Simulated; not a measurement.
# Ca2Ti2Si2O10, LDA: a self-consistent calculation at fixed positions

Program: an electronic-structure code (development build), plane waves with its own PAW datasets. The cell matches entry 9001794 of the Crystallography Open Database, at 0.979 times its volume per atom.

## Input

Lengths are in Å, energies in eV and positions fractional. Keys for the starting density, mixing and convergence are left out.

```yaml
crystal:
  lattice:
    - [-6.84310287, 0.0, 0.0]
    - [-1.24578394, -4.28160649, 2.9267889]
    - [-1.24578394, 4.28160649, 2.9267889]
  atoms:
    - { symbol: Ca, position: [0.75, 0.8334, 0.1666] }
    - { symbol: Ca, position: [0.25, 0.1666, 0.8334] }
    - { symbol: Ti, position: [0.5, 0.5, 0.5] }
    - { symbol: Ti, position: [0.0, 0.5, 0.5] }
    - { symbol: Si, position: [0.25, 0.812, 0.188] }
    - { symbol: Si, position: [0.75, 0.188, 0.812] }
    - { symbol: O, position: [0.25, 0.439, 0.561] }
    - { symbol: O, position: [0.75, 0.561, 0.439] }
    - { symbol: O, position: [0.078, 0.1078, 0.2502] }
    - { symbol: O, position: [0.422, 0.7498, 0.8922] }
    - { symbol: O, position: [0.922, 0.8922, 0.7498] }
    - { symbol: O, position: [0.578, 0.2502, 0.1078] }
    - { symbol: O, position: [0.608, 0.175, 0.607] }
    - { symbol: O, position: [0.892, 0.393, 0.825] }
    - { symbol: O, position: [0.392, 0.825, 0.393] }
    - { symbol: O, position: [0.108, 0.607, 0.175] }
kpoints:
  mp_grid: { grid: [3, 4, 4], shift: [0.0, 0.5, 0.5] }
magnetization:
  spin_polarized: false
scf:
  occupations: { method: fermi_dirac, width: 0.0932 }
  lower_state_search: "off"
hamiltonian:
  pseudopotentials: { kind: paw }
  xc: lda
basis:
  ecutwfc: 420
```

## Result

- Free energy: -15240.8583 eV per cell, -952.5536 eV per atom (its zero depends on the PAW datasets)
- Energy extrapolated to zero smearing: -15240.8583 eV per cell
- Valence electrons: 112
- k-points at the start of the run: 16
- Spin: not polarised

Electrons near each atom are the smooth valence density's integral over a sphere (radii in Å: Ca 1.40, Ti 1.40, Si 1.40, O 0.95). The spheres may overlap, only waves up to 11 Å⁻¹ are summed, and the values aren't ionic charges.

| Atom | Electrons |
|---|---|
| Ca 1 | 8.63 |
| Ca 2 | 8.63 |
| Ti 3 | 12.46 |
| Ti 4 | 12.46 |
| Si 5 | 7.43 |
| Si 6 | 7.43 |
| O 7 | 5.83 |
| O 8 | 5.83 |
| O 9 | 5.83 |
| O 10 | 5.83 |
| O 11 | 5.83 |
| O 12 | 5.83 |
| O 13 | 5.86 |
| O 14 | 5.86 |
| O 15 | 5.86 |
| O 16 | 5.86 |

Long-wave Fourier components of the smooth valence density, as its integral over the cell times exp(-iG·r), in electrons:

| h k l | d, Å | Re | Im |
|---|---|---|---|
| 0 0 1 | 4.832 | -14.7 | 0.00 |
| 0 1 0 | 4.832 | -14.7 | 0.00 |
| 1 0 1 | 4.623 | 3.86 | 0.00 |
| 1 1 0 | 4.623 | -3.86 | 0.00 |
| 0 1 -1 | 4.282 | 9.64 | 0.00 |
| 1 1 -1 | 3.541 | -0.09 | 0.00 |
| 1 -1 1 | 3.541 | 0.09 | 0.00 |
| 1 0 -1 | 3.346 | 1.54 | 0.00 |
| 1 -1 0 | 3.346 | -1.54 | 0.00 |
| 2 0 0 | 3.148 | 5.91 | 0.00 |
| 2 0 1 | 3.143 | -24.5 | 0.00 |
| 2 1 0 | 3.143 | -24.5 | 0.00 |
| 0 1 1 | 2.927 | 28.1 | 0.00 |
| 2 1 1 | 2.746 | -7.01 | 0.00 |

This state isn't known to be the ground state.
